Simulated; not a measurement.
# Hg2Br2Se2, PBE: a self-consistent calculation at fixed positions

Program: an electronic-structure code (development build), plane waves with its own PAW datasets. The cell is a known structure type with other elements put in, at an estimated volume. It was generated, and needn't be a real material.

## Input

Lengths are in Å, energies in eV and positions fractional. Keys for the starting density, mixing and convergence are left out.

```yaml
crystal:
  lattice:
    - [6.389907, 0.0, 0.0]
    - [0.0, 4.379599, 0.0]
    - [-0.207595, 0.0, 8.941408]
  atoms:
    - { symbol: Hg, position: [0.049, 0.25, 0.202] }
    - { symbol: Hg, position: [0.951, 0.75, 0.798] }
    - { symbol: Br, position: [0.737, 0.25, 0.027] }
    - { symbol: Br, position: [0.263, 0.75, 0.973] }
    - { symbol: Se, position: [0.351, 0.25, 0.364] }
    - { symbol: Se, position: [0.649, 0.75, 0.636] }
kpoints:
  mp_grid: { grid: [3, 4, 2], shift: [0.5, 0.0, 0.0] }
magnetization:
  spin_polarized: false
scf:
  occupations: { method: fermi_dirac, width: 0.0354 }
  lower_state_search: "off"
hamiltonian:
  pseudopotentials: { kind: paw }
  xc: pbe
basis:
  ecutwfc: 420
```

## Result

- Free energy: -44130.6136 eV per cell, -7355.1023 eV per atom (its zero depends on the PAW datasets)
- Energy extrapolated to zero smearing: -44130.5847 eV per cell
- Valence electrons: 86
- k-points at the start of the run: 12
- Spin: not polarised

Electrons near each atom are the smooth valence density's integral over a sphere (radii in Å: Hg 1.40, Br 1.40, Se 1.40). The spheres may overlap, only waves up to 11 Å⁻¹ are summed, and the values aren't ionic charges.

| Atom | Electrons |
|---|---|
| Hg 1 | 18.59 |
| Hg 2 | 18.59 |
| Br 3 | 6.04 |
| Br 4 | 6.04 |
| Se 5 | 14.78 |
| Se 6 | 14.78 |

Long-wave Fourier components of the smooth valence density, as its integral over the cell times exp(-iG·r), in electrons:

| h k l | d, Å | Re | Im |
|---|---|---|---|
| 0 0 1 | 8.941 | 3.69 | 0.00 |
| 1 0 0 | 6.388 | 15.6 | 0.00 |
| 1 0 -1 | 5.256 | 44.2 | 0.00 |
| 1 0 1 | 5.142 | -5.38 | 0.00 |
| 0 0 2 | 4.471 | -20.8 | 0.00 |
| 0 1 1 | 3.933 | -48.8 | 0.00 |
| 0 1 -1 | 3.933 | 48.8 | 0.00 |
| 1 0 -2 | 3.703 | -38.2 | 0.00 |
| 1 0 2 | 3.623 | -3.85 | 0.00 |
| 1 1 0 | 3.612 | -20.5 | 0.00 |
| 1 -1 0 | 3.612 | 20.5 | 0.00 |
| 1 1 -1 | 3.365 | 30.8 | 0.00 |
| 1 -1 -1 | 3.365 | -30.8 | 0.00 |
| 1 1 1 | 3.334 | 2.19 | 0.00 |

This state isn't known to be the ground state.
